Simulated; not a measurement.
# HgCe, PBE: a self-consistent calculation at fixed positions

Program: an electronic-structure code (development build), plane waves with its own PAW datasets. The cell is a known structure type with other elements put in, at an estimated volume. It was generated, and needn't be a real material.

## Input

Lengths are in Å, energies in eV and positions fractional. Keys for the starting density, mixing and convergence are left out.

```yaml
crystal:
  lattice:
    - [3.862607, 0.0, 0.0]
    - [0.0, 3.862607, 0.0]
    - [0.0, 0.0, 3.862607]
  atoms:
    - { symbol: Hg, position: [0.0, 0.0, 0.0] }
    - { symbol: Ce, position: [0.5, 0.5, 0.5] }
kpoints:
  mp_grid: { grid: [5, 5, 5], shift: [0.0, 0.0, 0.0] }
magnetization:
  spin_polarized: false
scf:
  occupations: { method: fermi_dirac }
  lower_state_search: "off"
hamiltonian:
  pseudopotentials: { kind: paw }
  xc: pbe
basis:
  ecutwfc: 420
```

## Result

- Free energy: -20389.7212 eV per cell, -10194.8606 eV per atom (its zero depends on the PAW datasets)
- Energy extrapolated to zero smearing: -20389.5678 eV per cell
- Valence electrons: 32
- k-points at the start of the run: 10
- Spin: not polarised

Electrons near each atom are the smooth valence density's integral over a sphere (radii in Å: Hg 1.40, Ce 1.40). The spheres may overlap, only waves up to 11 Å⁻¹ are summed, and the values aren't ionic charges.

| Atom | Electrons |
|---|---|
| Hg 1 | 18.65 |
| Ce 2 | 9.28 |

Long-wave Fourier components of the smooth valence density, as its integral over the cell times exp(-iG·r), in electrons:

| h k l | d, Å | Re | Im |
|---|---|---|---|
| 0 0 1 | 3.863 | 8.46 | 0.00 |
| 0 1 0 | 3.863 | 8.46 | 0.00 |
| 1 0 0 | 3.863 | 8.46 | 0.00 |
| 0 1 1 | 2.731 | 15.3 | 0.00 |
| 0 1 -1 | 2.731 | 15.3 | 0.00 |
| 1 0 1 | 2.731 | 15.3 | 0.00 |
| 1 0 -1 | 2.731 | 15.3 | 0.00 |
| 1 1 0 | 2.731 | 15.3 | 0.00 |
| 1 -1 0 | 2.731 | 15.3 | 0.00 |
| 1 1 1 | 2.230 | 6.59 | 0.00 |
| 1 1 -1 | 2.230 | 6.59 | 0.00 |
| 1 -1 1 | 2.230 | 6.59 | 0.00 |
| 1 -1 -1 | 2.230 | 6.59 | 0.00 |
| 0 0 2 | 1.931 | 8.61 | 0.00 |

This state isn't known to be the ground state.
